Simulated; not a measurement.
# GdPd3B, PBE: a self-consistent calculation at fixed positions

Program: an electronic-structure code (development build), plane waves with its own PAW datasets. The cell matches entry 1511166 of the Crystallography Open Database, at 1.048 times its volume per atom.

## Input

Lengths are in Å, energies in eV and positions fractional. Keys for the starting density, mixing and convergence are left out.

```yaml
crystal:
  lattice:
    - [4.211403, 0.0, 0.0]
    - [0.0, 4.211403, 0.0]
    - [0.0, 0.0, 4.211403]
  atoms:
    - { symbol: Gd, position: [0.0, 0.0, 0.0] }
    - { symbol: Pd, position: [0.0, 0.5, 0.5] }
    - { symbol: Pd, position: [0.5, 0.0, 0.5] }
    - { symbol: Pd, position: [0.5, 0.5, 0.0] }
    - { symbol: B, position: [0.5, 0.5, 0.5] }
kpoints:
  mp_grid: { grid: [4, 4, 4], shift: [0.0, 0.0, 0.0] }
magnetization:
  spin_polarized: false
scf:
  occupations: { method: fermi_dirac }
  lower_state_search: "off"
hamiltonian:
  pseudopotentials: { kind: paw }
  xc: pbe
basis:
  ecutwfc: 420
```

## Result

- Free energy: -30402.2314 eV per cell, -6080.4463 eV per atom (its zero depends on the PAW datasets)
- Energy extrapolated to zero smearing: -30401.7564 eV per cell
- Valence electrons: 75
- k-points at the start of the run: 10
- Spin: not polarised

Electrons near each atom are the smooth valence density's integral over a sphere (radii in Å: Gd 1.40, Pd 1.40, B 1.15). The spheres may overlap, only waves up to 11 Å⁻¹ are summed, and the values aren't ionic charges.

| Atom | Electrons |
|---|---|
| Gd 1 | 15.97 |
| Pd 2 | 17.58 |
| Pd 3 | 17.58 |
| Pd 4 | 17.58 |
| B 5 | 3.28 |

Long-wave Fourier components of the smooth valence density, as its integral over the cell times exp(-iG·r), in electrons:

| h k l | d, Å | Re | Im |
|---|---|---|---|
| 0 0 1 | 4.211 | -2.99 | 0.00 |
| 0 1 0 | 4.211 | -2.99 | 0.00 |
| 1 0 0 | 4.211 | -2.99 | 0.00 |
| 0 1 1 | 2.978 | 0.21 | 0.00 |
| 0 1 -1 | 2.978 | 0.21 | 0.00 |
| 1 0 1 | 2.978 | 0.21 | 0.00 |
| 1 0 -1 | 2.978 | 0.21 | 0.00 |
| 1 1 0 | 2.978 | 0.21 | 0.00 |
| 1 -1 0 | 2.978 | 0.21 | 0.00 |
| 1 1 1 | 2.432 | 36.2 | 0.00 |
| 1 1 -1 | 2.432 | 36.2 | 0.00 |
| 1 -1 1 | 2.432 | 36.2 | 0.00 |
| 1 -1 -1 | 2.432 | 36.2 | 0.00 |
| 0 0 2 | 2.106 | 31.6 | 0.00 |

This state isn't known to be the ground state.
